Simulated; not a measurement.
# Ag5S4PCl2, a composed functional: a self-consistent calculation at fixed positions

Program: an electronic-structure code (development build), plane waves with its own PAW datasets. The cell is a slab in vacuum. It was generated, and needn't be a real material.

## Input

Lengths are in Å, energies in eV and positions fractional. Keys for the starting density, mixing and convergence are left out.

```yaml
crystal:
  lattice:
    - [6.613865, 0.0, 0.0]
    - [0.105568, 7.529238, 0.0]
    - [0.0, 0.0, 18.514484]
  atoms:
    - { symbol: Ag, position: [0.213828, 0.473972, 0.114083] }
    - { symbol: Ag, position: [0.720588, 0.749405, 0.208509] }
    - { symbol: Ag, position: [0.645455, 0.225968, 0.026085] }
    - { symbol: Ag, position: [0.721627, 0.170212, 0.205816] }
    - { symbol: Ag, position: [0.648039, 0.807469, 0.027393] }
    - { symbol: S, position: [0.886989, 0.942628, 0.125273] }
    - { symbol: S, position: [0.349205, 0.994221, 0.036955] }
    - { symbol: P, position: [0.247817, 0.961335, 0.145568] }
    - { symbol: S, position: [0.320985, 0.189722, 0.195994] }
    - { symbol: S, position: [0.328692, 0.735285, 0.203396] }
    - { symbol: Cl, position: [0.79362, 0.433894, 0.283848] }
    - { symbol: Cl, position: [0.787039, 0.487518, 0.079577] }
kpoints:
  mp_grid: { grid: [3, 3, 1], shift: [0.0, 0.0, 0.0] }
magnetization:
  spin_polarized: false
scf:
  occupations: { method: fermi_dirac }
  lower_state_search: "off"
hamiltonian:
  pseudopotentials: { kind: paw }
  xc: { exchange: slater, correlation: vwn5 }
basis:
  ecutwfc: 420
```

## Result

- Free energy: -43584.8437 eV per cell, -3632.0703 eV per atom (its zero depends on the PAW datasets)
- Energy extrapolated to zero smearing: -43584.8396 eV per cell
- Valence electrons: 138
- k-points at the start of the run: 5
- Spin: not polarised

Electrons near each atom are the smooth valence density's integral over a sphere (radii in Å: Ag 1.40, S 1.32, P 1.39, Cl 1.28). The spheres may overlap, only waves up to 11 Å⁻¹ are summed, and the values aren't ionic charges.

| Atom | Electrons |
|---|---|
| Ag 1 | 17.79 |
| Ag 2 | 17.95 |
| Ag 3 | 17.90 |
| Ag 4 | 17.95 |
| Ag 5 | 17.95 |
| S 6 | 5.25 |
| S 7 | 5.34 |
| P 8 | 5.09 |
| S 9 | 5.36 |
| S 10 | 5.30 |
| Cl 11 | 6.11 |
| Cl 12 | 6.13 |

Long-wave Fourier components of the smooth valence density, as its integral over the cell times exp(-iG·r), in electrons:

| h k l | d, Å | Re | Im |
|---|---|---|---|
| 0 0 1 | 18.515 | 82.0 | -85.4 |
| 0 0 2 | 9.257 | -2.03 | -69.8 |
| 0 1 0 | 7.529 | 3.44 | -1.38 |
| 0 1 1 | 6.975 | 5.11 | 0.69 |
| 0 1 -1 | 6.975 | 5.17 | -2.08 |
| 1 0 0 | 6.613 | -23.7 | 42.7 |
| 1 0 1 | 6.228 | 4.78 | 27.1 |
| 1 0 -1 | 6.228 | -44.2 | 13.5 |
| 0 0 3 | 6.171 | -11.3 | -10.8 |
| 0 1 2 | 5.841 | 4.05 | -0.95 |
| 0 1 -2 | 5.841 | 2.19 | -2.96 |
| 1 0 2 | 5.381 | -7.98 | 2.53 |
| 1 0 -2 | 5.381 | -18.0 | -8.83 |
| 1 1 0 | 5.004 | -13.7 | 13.8 |

This state isn't known to be the ground state.
